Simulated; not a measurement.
# Fe2O2, PBE +U: a self-consistent calculation at fixed positions

Program: an electronic-structure code (development build), plane waves with its own PAW datasets. The cell is a known structure type with other elements put in, at an estimated volume. It was generated, and needn't be a real material.

## Input

Lengths are in Å, energies in eV and positions fractional. Keys for the starting density, mixing and convergence are left out.

```yaml
crystal:
  lattice:
    - [4.31209092, 2.15604546, 2.15604546]
    - [2.15604546, 4.31209092, 2.15604546]
    - [2.15604546, 2.15604546, 4.31209092]
  symmetry: { detect: false, time_reversal: true }
  atoms:
    - { symbol: Fe, position: [0.0, 0.0, 0.0], spin: 4.0 }
    - { symbol: Fe, position: [0.5, 0.5, 0.5], spin: -4.0 }
    - { symbol: O, position: [0.25, 0.25, 0.25] }
    - { symbol: O, position: [0.75, 0.75, 0.75] }
kpoints:
  mp_grid: { grid: [7, 7, 7], shift: [0.5, 0.5, 0.5] }
magnetization:
  spin_polarized: true
scf:
  occupations: { method: fermi_dirac }
  lower_state_search: "off"
hamiltonian:
  pseudopotentials: { kind: paw }
  xc: pbe
  hubbard:
    projectors: all-electron-ortho-atomic
    sites: [{ l: d, u_eff: 4.98, site: 0 }, { l: d, u_eff: 4.98, site: 1 }]
basis:
  ecutwfc: 420
```

## Result

- Free energy: -10091.7328 eV per cell, -2522.9332 eV per atom (its zero depends on the PAW datasets)
- Energy extrapolated to zero smearing: -10091.7328 eV per cell
- Valence electrons: 44
- k-points at the start of the run: 172
- Spin: collinear
- Total spin moment of the cell: about 0.0 μB

Electrons near each atom are the smooth valence density's integral over a sphere (radii in Å: Fe 1.40, O 0.95). The spheres may overlap, only waves up to 11 Å⁻¹ are summed, and the values aren't ionic charges. The spin moments are the program's own, from other spheres that don't overlap.

| Atom | Electrons | Spin moment, μB |
|---|---|---|
| Fe 1 | 15.44 | 3.44 |
| Fe 2 | 15.44 | -3.44 |
| O 3 | 5.75 | 0.00 |
| O 4 | 5.75 | 0.00 |

Long-wave Fourier components of the smooth valence density, as its integral over the cell times exp(-iG·r), in electrons:

| h k l | d, Å | Re | Im |
|---|---|---|---|
| 1 0 1 | 2.490 | 12.3 | 0.00 |
| 1 1 0 | 2.490 | 12.4 | 0.00 |
| 0 1 1 | 2.490 | 12.4 | 0.00 |
| 2 2 2 | 2.490 | 12.5 | 0.00 |
| 1 1 2 | 2.156 | 24.7 | 0.00 |
| 1 2 1 | 2.156 | 24.8 | 0.00 |
| 2 1 1 | 2.156 | 24.7 | 0.00 |
| 2 2 1 | 1.978 | -0.21 | 0.00 |
| 1 2 2 | 1.978 | 0.21 | 0.00 |
| 3 2 2 | 1.660 | -0.26 | 0.00 |
| 2 2 3 | 1.660 | 0.26 | 0.00 |
| 0 1 -1 | 1.525 | 15.8 | 0.00 |
| 1 0 -1 | 1.525 | 16.0 | 0.00 |
| 1 -1 0 | 1.525 | 15.8 | 0.00 |

This state isn't known to be the ground state.
